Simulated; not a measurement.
# Ag2Be4, r2SCAN: a self-consistent calculation at fixed positions

Program: an electronic-structure code (development build), plane waves with its own PAW datasets. The cell is strained, with displaced atoms. It was generated, and needn't be a real material.

## Input

Lengths are in Å, energies in eV and positions fractional. Keys for the starting density, mixing and convergence are left out.

```yaml
crystal:
  lattice:
    - [0.004597, 3.16651, 3.101315]
    - [3.110337, -0.054265, 3.160178]
    - [3.075104, 3.19014, -0.019033]
  atoms:
    - { symbol: Ag, position: [0.024295, 0.978769, 0.001704] }
    - { symbol: Ag, position: [0.25388, 0.253365, 0.292742] }
    - { symbol: Be, position: [0.662037, 0.587816, 0.662108] }
    - { symbol: Be, position: [0.166273, 0.606757, 0.607107] }
    - { symbol: Be, position: [0.629945, 0.645969, 0.109266] }
    - { symbol: Be, position: [0.597978, 0.164141, 0.601412] }
kpoints:
  mp_grid: { grid: [5, 5, 5], shift: [0.5, 0.0, 0.0] }
magnetization:
  spin_polarized: false
scf:
  occupations: { method: fermi_dirac, width: 0.0176 }
  lower_state_search: "off"
hamiltonian:
  pseudopotentials: { kind: paw }
  xc: r2scan
basis:
  ecutwfc: 500
```

## Result

- Free energy: -15580.2649 eV per cell, -2596.7108 eV per atom (its zero depends on the PAW datasets)
- Energy extrapolated to zero smearing: -15580.2643 eV per cell
- Valence electrons: 46
- k-points at the start of the run: 63
- Spin: not polarised

Electrons near each atom are the smooth valence density's integral over a sphere (radii in Å: Ag 1.40, Be 1.31). The spheres may overlap, only waves up to 11 Å⁻¹ are summed, and the values aren't ionic charges.

| Atom | Electrons |
|---|---|
| Ag 1 | 18.43 |
| Ag 2 | 18.48 |
| Be 3 | 2.26 |
| Be 4 | 2.34 |
| Be 5 | 2.23 |
| Be 6 | 2.29 |

Long-wave Fourier components of the smooth valence density, as its integral over the cell times exp(-iG·r), in electrons:

| h k l | d, Å | Re | Im |
|---|---|---|---|
| 0 1 0 | 3.687 | 12.2 | -11.4 |
| 0 0 1 | 3.632 | 9.20 | -12.5 |
| 1 1 1 | 3.605 | 17.4 | 11.6 |
| 1 0 0 | 3.597 | 12.3 | -15.1 |
| 1 0 1 | 3.205 | 0.36 | 1.79 |
| 1 1 0 | 3.139 | 0.07 | 0.35 |
| 0 1 1 | 3.090 | 0.71 | 5.28 |
| 0 1 -1 | 2.271 | 19.2 | 4.03 |
| 1 -1 0 | 2.235 | 18.8 | -2.81 |
| 1 2 1 | 2.216 | 18.4 | -2.08 |
| 2 1 1 | 2.216 | 18.3 | -4.70 |
| 1 1 2 | 2.214 | 17.4 | -5.49 |
| 1 0 -1 | 2.188 | 18.4 | 1.03 |
| 1 -1 1 | 1.943 | 5.49 | -9.96 |

This state isn't known to be the ground state.
